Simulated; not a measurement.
# ClAg2Ce, PBE: a self-consistent calculation at fixed positions

Program: an electronic-structure code (development build), plane waves with its own PAW datasets. The cell is a known structure type with other elements put in, then strained and with its atoms displaced. It was generated, and needn't be a real material.

## Input

Lengths are in Å, energies in eV and positions fractional. Keys for the starting density, mixing and convergence are left out.

```yaml
crystal:
  lattice:
    - [0.015029, 3.547001, 3.491455]
    - [3.509354, 0.019703, 3.48678]
    - [3.501151, 3.534123, 0.027906]
  atoms:
    - { symbol: Cl, position: [0.569952, 0.523659, 0.445042] }
    - { symbol: Ag, position: [0.16075, 0.320309, 0.257456] }
    - { symbol: Ag, position: [0.808173, 0.693422, 0.812211] }
    - { symbol: Ce, position: [0.999863, 0.999359, 0.967219] }
kpoints:
  mp_grid: { grid: [5, 5, 5], shift: [0.5, 0.5, 0.0] }
magnetization:
  spin_polarized: false
scf:
  occupations: { method: fermi_dirac }
  lower_state_search: "off"
hamiltonian:
  pseudopotentials: { kind: paw }
  xc: pbe
basis:
  ecutwfc: 420
```

## Result

- Free energy: -22835.2793 eV per cell, -5708.8198 eV per atom (its zero depends on the PAW datasets)
- Energy extrapolated to zero smearing: -22835.1386 eV per cell
- Valence electrons: 57
- k-points at the start of the run: 63
- Spin: not polarised

Electrons near each atom are the smooth valence density's integral over a sphere (radii in Å: Cl 1.28, Ag 1.40, Ce 1.40). The spheres may overlap, only waves up to 11 Å⁻¹ are summed, and the values aren't ionic charges.

| Atom | Electrons |
|---|---|
| Cl 1 | 6.26 |
| Ag 2 | 18.27 |
| Ag 3 | 18.23 |
| Ce 4 | 9.43 |

Long-wave Fourier components of the smooth valence density, as its integral over the cell times exp(-iG·r), in electrons:

| h k l | d, Å | Re | Im |
|---|---|---|---|
| 1 1 1 | 4.067 | -4.92 | 3.75 |
| 1 0 0 | 4.043 | 15.8 | 3.31 |
| 0 1 0 | 4.037 | -9.56 | 1.23 |
| 0 0 1 | 4.024 | 7.11 | -1.34 |
| 1 0 1 | 3.531 | -12.5 | 3.57 |
| 0 1 1 | 3.498 | -16.5 | 9.00 |
| 1 1 0 | 3.475 | -18.5 | -3.64 |
| 2 1 1 | 2.488 | 21.5 | -2.08 |
| 1 1 2 | 2.487 | 23.7 | -5.83 |
| 1 -1 0 | 2.482 | 19.4 | 1.19 |
| 1 2 1 | 2.473 | 25.9 | -4.67 |
| 0 1 -1 | 2.465 | 22.8 | 1.32 |
| 1 0 -1 | 2.457 | 24.2 | 3.89 |
| 2 1 2 | 2.132 | 13.5 | -2.52 |

This state isn't known to be the ground state.
